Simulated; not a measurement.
# BRh3Ho, r2SCAN: a self-consistent calculation at fixed positions

Program: an electronic-structure code (development build), plane waves with its own PAW datasets. The cell matches entry 1511185 of the Crystallography Open Database, at 0.998 times its volume per atom.

## Input

Lengths are in Å, energies in eV and positions fractional. Keys for the starting density, mixing and convergence are left out.

```yaml
crystal:
  lattice:
    - [4.15690935, 0.0, 0.0]
    - [0.0, 4.15690935, 0.0]
    - [0.0, 0.0, 4.15690935]
  atoms:
    - { symbol: B, position: [0.5, 0.5, 0.5] }
    - { symbol: Rh, position: [0.0, 0.5, 0.5] }
    - { symbol: Rh, position: [0.5, 0.0, 0.5] }
    - { symbol: Rh, position: [0.5, 0.5, 0.0] }
    - { symbol: Ho, position: [0.0, 0.0, 0.0] }
kpoints:
  mp_grid: { grid: [4, 4, 4], shift: [0.5, 0.5, 0.5] }
magnetization:
  spin_polarized: false
scf:
  occupations: { method: fermi_dirac }
  lower_state_search: standard
hamiltonian:
  pseudopotentials: { kind: paw }
  xc: r2scan
basis:
  ecutwfc: 500
```

## Result

- Free energy: -30733.9596 eV per cell, -6146.7919 eV per atom (its zero depends on the PAW datasets)
- Energy extrapolated to zero smearing: -30733.7375 eV per cell
- Valence electrons: 75
- k-points at the start of the run: 32 (the crystal's symmetry wasn't imposed)
- Spin: not polarised

Electrons near each atom are the smooth valence density's integral over a sphere (radii in Å: B 1.15, Rh 1.40, Ho 1.40). The spheres may overlap, only waves up to 11 Å⁻¹ are summed, and the values aren't ionic charges.

| Atom | Electrons |
|---|---|
| B 1 | 3.49 |
| Rh 2 | 16.54 |
| Rh 3 | 16.54 |
| Rh 4 | 16.54 |
| Ho 5 | 19.01 |

Long-wave Fourier components of the smooth valence density, as its integral over the cell times exp(-iG·r), in electrons:

| h k l | d, Å | Re | Im |
|---|---|---|---|
| 0 0 1 | 4.157 | 1.03 | 0.00 |
| 0 1 0 | 4.157 | 1.03 | 0.00 |
| 1 0 0 | 4.157 | 1.03 | 0.00 |
| 0 1 1 | 2.939 | 4.06 | 0.00 |
| 0 1 -1 | 2.939 | 4.06 | 0.00 |
| 1 0 1 | 2.939 | 4.06 | 0.00 |
| 1 0 -1 | 2.939 | 4.06 | 0.00 |
| 1 1 0 | 2.939 | 4.06 | 0.00 |
| 1 -1 0 | 2.939 | 4.06 | 0.00 |
| 1 1 1 | 2.400 | 36.0 | 0.00 |
| 1 1 -1 | 2.400 | 36.0 | 0.00 |
| 1 -1 1 | 2.400 | 36.0 | 0.00 |
| 1 -1 -1 | 2.400 | 36.0 | 0.00 |
| 0 0 2 | 2.079 | 31.4 | 0.00 |

This state isn't known to be the ground state.
